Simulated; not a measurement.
# Sn3Mg8, PBE: a self-consistent calculation at fixed positions

Program: an electronic-structure code (development build), plane waves with its own PAW datasets. The cell is a crystal's, with a point defect. It was generated, and needn't be a real material.

## Input

Lengths are in Å, energies in eV and positions fractional. Keys for the starting density, mixing and convergence are left out.

```yaml
crystal:
  lattice:
    - [-3.287395, 6.573073, 3.187867]
    - [3.318768, -3.360827, 6.555687]
    - [3.31032, 3.308875, -0.021752]
  atoms:
    - { symbol: Sn, position: [0.965817, 0.995539, 0.082074] }
    - { symbol: Sn, position: [0.033426, 0.522768, 0.492879] }
    - { symbol: Sn, position: [0.468449, 0.248616, 0.291031] }
    - { symbol: Mg, position: [0.09103, 0.178374, 0.45435] }
    - { symbol: Mg, position: [0.143423, 0.677556, 0.921942] }
    - { symbol: Mg, position: [0.649706, 0.920067, 0.171409] }
    - { symbol: Mg, position: [0.629236, 0.487086, 0.663511] }
    - { symbol: Mg, position: [0.393944, 0.574015, 0.299907] }
    - { symbol: Mg, position: [0.389647, 0.055901, 0.794844] }
    - { symbol: Mg, position: [0.863668, 0.273104, 0.107664] }
    - { symbol: Mg, position: [0.877422, 0.812995, 0.546014] }
kpoints:
  mp_grid: { grid: [3, 3, 4], shift: [0.5, 0.0, 0.5] }
magnetization:
  spin_polarized: false
scf:
  occupations: { method: fermi_dirac, width: 0.0264 }
  lower_state_search: "off"
hamiltonian:
  pseudopotentials: { kind: paw }
  xc: pbe
basis:
  ecutwfc: 420
```

## Result

- Free energy: -33461.0791 eV per cell, -3041.9163 eV per atom (its zero depends on the PAW datasets)
- Energy extrapolated to zero smearing: -33461.0754 eV per cell
- Valence electrons: 122
- k-points at the start of the run: 18
- Spin: not polarised

Electrons near each atom are the smooth valence density's integral over a sphere (radii in Å: Sn 1.40, Mg 1.40). The spheres may overlap, only waves up to 11 Å⁻¹ are summed, and the values aren't ionic charges.

| Atom | Electrons |
|---|---|
| Sn 1 | 12.69 |
| Sn 2 | 12.47 |
| Sn 3 | 12.40 |
| Mg 4 | 9.00 |
| Mg 5 | 8.91 |
| Mg 6 | 9.01 |
| Mg 7 | 8.81 |
| Mg 8 | 8.92 |
| Mg 9 | 8.84 |
| Mg 10 | 8.96 |
| Mg 11 | 9.03 |

Long-wave Fourier components of the smooth valence density, as its integral over the cell times exp(-iG·r), in electrons:

| h k l | d, Å | Re | Im |
|---|---|---|---|
| 0 1 0 | 7.928 | 1.73 | -6.53 |
| 1 0 0 | 7.527 | 12.3 | 1.28 |
| 1 -1 0 | 6.076 | 5.45 | -2.46 |
| 1 1 0 | 4.998 | 2.03 | 15.1 |
| 0 0 1 | 4.477 | -6.85 | -17.6 |
| 1 0 1 | 4.462 | 2.60 | 5.63 |
| 1 -1 1 | 4.001 | 10.1 | -0.33 |
| 0 1 1 | 3.983 | 8.15 | -3.05 |
| 0 2 0 | 3.964 | 9.50 | -10.5 |
| 1 -2 0 | 3.825 | 24.4 | 2.76 |
| 0 1 -1 | 3.818 | 31.4 | 6.19 |
| 1 1 1 | 3.784 | 28.4 | -6.34 |
| 2 0 0 | 3.764 | 27.8 | 4.72 |
| 2 -1 0 | 3.687 | -6.58 | 23.0 |

This state isn't known to be the ground state.
